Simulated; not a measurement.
# Cd4Cs4O4, r2SCAN with spin-orbit coupling: a self-consistent calculation at fixed positions

Program: an electronic-structure code (development build), plane waves with its own PAW datasets. The cell is a known structure type with other elements put in, at an estimated volume. It was generated, and needn't be a real material.

## Input

Lengths are in Å, energies in eV and positions fractional. Keys for the starting density, mixing and convergence are left out.

```yaml
crystal:
  lattice:
    - [0.0, 0.0, 6.174336]
    - [5.067906, -5.067906, 3.087168]
    - [5.067906, 5.067906, -3.087168]
  atoms:
    - { symbol: Cd, position: [0.1354, 0.0, 0.2708] }
    - { symbol: Cd, position: [0.1354, 0.7292, 0.0] }
    - { symbol: Cd, position: [0.8646, 0.0, 0.7292] }
    - { symbol: Cd, position: [0.8646, 0.2708, 0.0] }
    - { symbol: Cs, position: [0.1923, 0.3077, 0.6923] }
    - { symbol: Cs, position: [0.5, 0.3077, 0.3077] }
    - { symbol: Cs, position: [0.8077, 0.6923, 0.3077] }
    - { symbol: Cs, position: [0.5, 0.6923, 0.6923] }
    - { symbol: O, position: [0.0, 0.2697, 0.2697] }
    - { symbol: O, position: [0.2697, 0.7303, 0.2697] }
    - { symbol: O, position: [0.0, 0.7303, 0.7303] }
    - { symbol: O, position: [0.7303, 0.2697, 0.7303] }
kpoints:
  mp_grid: { grid: [4, 3, 3], shift: [0.5, 0.0, 0.0] }
magnetization:
  noncollinear: true
  spin_orbit: true
scf:
  occupations: { method: fermi_dirac }
hamiltonian:
  pseudopotentials: { kind: paw_fr }
  xc: r2scan
basis:
  ecutwfc: 500
```

## Result

- Free energy: -58003.1728 eV per cell, -4833.5977 eV per atom (its zero depends on the PAW datasets)
- Energy extrapolated to zero smearing: -58003.0968 eV per cell
- Valence electrons: 140
- k-points at the start of the run: 12
- Spin: spinor wavefunctions, with every site's spin moment under 0.01 μB

Electrons near each atom are the smooth valence density's integral over a sphere (radii in Å: Cd 1.40, Cs 1.40, O 0.95). The spheres may overlap, only waves up to 11 Å⁻¹ are summed, and the values aren't ionic charges.

| Atom | Electrons |
|---|---|
| Cd 1 | 19.27 |
| Cd 2 | 19.27 |
| Cd 3 | 19.27 |
| Cd 4 | 19.27 |
| Cs 5 | 6.70 |
| Cs 6 | 6.70 |
| Cs 7 | 6.70 |
| Cs 8 | 6.70 |
| O 9 | 5.74 |
| O 10 | 5.74 |
| O 11 | 5.74 |
| O 12 | 5.74 |

Long-wave Fourier components of the smooth valence density, as its integral over the cell times exp(-iG·r), in electrons:

| h k l | d, Å | Re | Im |
|---|---|---|---|
| 0 0 1 | 7.167 | 19.0 | 0.00 |
| 0 1 0 | 7.167 | 19.0 | 0.00 |
| 1 0 0 | 5.273 | 47.6 | 0.00 |
| 1 0 -1 | 5.273 | 47.6 | 0.00 |
| 1 1 0 | 5.273 | 47.6 | 0.00 |
| 1 1 -1 | 5.273 | 47.6 | 0.00 |
| 0 1 -1 | 5.068 | -5.44 | 0.00 |
| 0 1 1 | 5.068 | -5.44 | 0.00 |
| 1 1 -2 | 3.654 | -7.06 | 0.00 |
| 1 0 1 | 3.654 | -7.06 | 0.00 |
| 1 0 -2 | 3.654 | -7.05 | 0.00 |
| 1 -1 0 | 3.654 | -7.06 | 0.00 |
| 1 2 -1 | 3.654 | -7.06 | 0.00 |
| 1 -1 -1 | 3.654 | -7.06 | 0.00 |

This state isn't known to be the ground state.
